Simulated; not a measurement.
# C8Sc6Ir2, r2SCAN: a self-consistent calculation at fixed positions

Program: an electronic-structure code (development build), plane waves with its own PAW datasets. The cell matches entry 1536114 of the Crystallography Open Database, at 1.049 times its volume per atom.

## Input

Lengths are in Å, energies in eV and positions fractional. Keys for the starting density, mixing and convergence are left out.

```yaml
crystal:
  lattice:
    - [5.688854, 0.0, 0.0]
    - [2.844427, -6.218056, 0.0]
    - [1.505866, 0.0, -5.485717]
  atoms:
    - { symbol: C, position: [0.2901, 0.2582, 0.9187] }
    - { symbol: C, position: [0.4517, 0.2582, 0.0813] }
    - { symbol: C, position: [0.7099, 0.7418, 0.0813] }
    - { symbol: C, position: [0.5483, 0.7418, 0.9187] }
    - { symbol: C, position: [0.0466, 0.7438, 0.4184] }
    - { symbol: C, position: [0.2096, 0.7438, 0.5816] }
    - { symbol: C, position: [0.9534, 0.2562, 0.5816] }
    - { symbol: C, position: [0.7904, 0.2562, 0.4184] }
    - { symbol: Sc, position: [0.18953, 0.62094, 0.0] }
    - { symbol: Sc, position: [0.81047, 0.37906, 0.0] }
    - { symbol: Sc, position: [0.30846, 0.38308, 0.5] }
    - { symbol: Sc, position: [0.69154, 0.61692, 0.5] }
    - { symbol: Sc, position: [0.761, 0.0, 0.7621] }
    - { symbol: Sc, position: [0.239, 0.0, 0.2379] }
    - { symbol: Ir, position: [0.27099, 0.0, 0.72876] }
    - { symbol: Ir, position: [0.72901, 0.0, 0.27124] }
kpoints:
  mp_grid: { grid: [4, 3, 4], shift: [0.5, 0.5, 0.5] }
magnetization:
  spin_polarized: false
scf:
  occupations: { method: fermi_dirac }
  lower_state_search: "off"
hamiltonian:
  pseudopotentials: { kind: paw }
  xc: r2scan
basis:
  ecutwfc: 500
```

## Result

- Free energy: -38764.2813 eV per cell, -2422.7676 eV per atom (its zero depends on the PAW datasets)
- Energy extrapolated to zero smearing: -38764.2378 eV per cell
- Valence electrons: 132
- k-points at the start of the run: 24
- Spin: not polarised

Electrons near each atom are the smooth valence density's integral over a sphere (radii in Å: C 1.06, Sc 1.40, Ir 1.40). The spheres may overlap, only waves up to 11 Å⁻¹ are summed, and the values aren't ionic charges.

| Atom | Electrons |
|---|---|
| C 1 | 4.07 |
| C 2 | 4.07 |
| C 3 | 4.07 |
| C 4 | 4.07 |
| C 5 | 4.07 |
| C 6 | 4.07 |
| C 7 | 4.07 |
| C 8 | 4.07 |
| Sc 9 | 9.72 |
| Sc 10 | 9.72 |
| Sc 11 | 9.75 |
| Sc 12 | 9.75 |
| Sc 13 | 9.80 |
| Sc 14 | 9.80 |
| Ir 15 | 16.24 |
| Ir 16 | 16.24 |

Long-wave Fourier components of the smooth valence density, as its integral over the cell times exp(-iG·r), in electrons:

| h k l | d, Å | Re | Im |
|---|---|---|---|
| 0 1 0 | 6.218 | 19.7 | 0.00 |
| 0 0 1 | 5.486 | -2.44 | 0.00 |
| 1 0 0 | 5.019 | -2.20 | 0.00 |
| 1 1 0 | 5.019 | -2.20 | 0.00 |
| 1 0 1 | 4.251 | 12.9 | 0.00 |
| 1 1 1 | 4.251 | 12.9 | 0.00 |
| 0 1 1 | 4.114 | -2.01 | 0.00 |
| 0 1 -1 | 4.114 | -2.01 | 0.00 |
| 1 0 -1 | 3.324 | -11.6 | 0.00 |
| 1 1 -1 | 3.324 | -11.6 | 0.00 |
| 1 2 0 | 3.307 | -2.00 | 0.00 |
| 1 -1 0 | 3.307 | -2.00 | 0.00 |
| 0 2 0 | 3.109 | 16.3 | 0.00 |
| 1 2 1 | 3.056 | -7.99 | 0.00 |

This state isn't known to be the ground state.
